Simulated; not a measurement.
# O6EuTa2, r2SCAN: a self-consistent calculation at fixed positions

Program: an electronic-structure code (development build), plane waves with its own PAW datasets. The cell is disordered. It was generated, and needn't be a real material.

## Input

Lengths are in Å, energies in eV and positions fractional. Keys for the starting density, mixing and convergence are left out.

```yaml
crystal:
  lattice:
    - [5.117874, -0.386102, 0.652365]
    - [0.646115, 5.556821, -0.771346]
    - [-0.507247, -1.005708, 4.755081]
  atoms:
    - { symbol: O, position: [0.858399, 0.646249, 0.328414] }
    - { symbol: O, position: [0.069093, 0.414016, 0.163753] }
    - { symbol: O, position: [0.899162, 0.629424, 0.782358] }
    - { symbol: O, position: [0.586777, 0.541499, 0.016117] }
    - { symbol: Eu, position: [0.423489, 0.567215, 0.529191] }
    - { symbol: O, position: [0.767561, 0.290042, 0.694751] }
    - { symbol: O, position: [0.988125, 0.865289, 0.634524] }
    - { symbol: Ta, position: [0.953045, 0.017266, 0.217083] }
    - { symbol: Ta, position: [0.345695, 0.149474, 0.799563] }
kpoints:
  mp_grid: { grid: [4, 4, 4], shift: [0.0, 0.0, 0.0] }
magnetization:
  spin_polarized: false
scf:
  occupations: { method: fermi_dirac, width: 0.075 }
  lower_state_search: standard
hamiltonian:
  pseudopotentials: { kind: paw }
  xc: r2scan
basis:
  ecutwfc: 500
```

## Result

- Free energy: -32056.1117 eV per cell, -3561.7902 eV per atom (its zero depends on the PAW datasets)
- Energy extrapolated to zero smearing: -32056.0367 eV per cell
- Valence electrons: 79
- k-points at the start of the run: 36
- Spin: not polarised

Electrons near each atom are the smooth valence density's integral over a sphere (radii in Å: O 0.95, Eu 1.40, Ta 1.40). The spheres may overlap, only waves up to 11 Å⁻¹ are summed, and the values aren't ionic charges.

| Atom | Electrons |
|---|---|
| O 1 | 5.47 |
| O 2 | 5.54 |
| O 3 | 5.39 |
| O 4 | 5.46 |
| Eu 5 | 14.63 |
| O 6 | 5.45 |
| O 7 | 5.50 |
| Ta 8 | 10.57 |
| Ta 9 | 10.77 |

Long-wave Fourier components of the smooth valence density, as the integral over the cell of the density times exp(-iG·r), in electrons:

| h k l | d, Å | Re | Im |
|---|---|---|---|
| 0 1 0 | 5.292 | -11.3 | 1.99 |
| 1 0 0 | 5.167 | 5.82 | 2.09 |
| 0 0 1 | 4.578 | -6.41 | 6.54 |
| 0 1 -1 | 4.277 | 1.51 | -8.49 |
| 1 1 0 | 3.768 | 7.55 | 0.72 |
| 1 -1 0 | 3.630 | 17.8 | -6.38 |
| 1 0 1 | 3.507 | 6.90 | -9.08 |
| 1 0 -1 | 3.351 | 0.66 | 12.1 |
| 1 -1 1 | 3.316 | 12.0 | -9.95 |
| 1 1 -1 | 3.274 | -10.8 | -3.58 |
| 0 1 1 | 2.986 | 7.19 | -7.23 |
| 0 2 -1 | 2.742 | -2.21 | 13.2 |
| 0 2 0 | 2.646 | 9.57 | -13.2 |
| 1 1 1 | 2.644 | -11.4 | -5.86 |

This state isn't known to be the ground state. Spin polarisation was switched off, and a magnetic state may lie much lower.
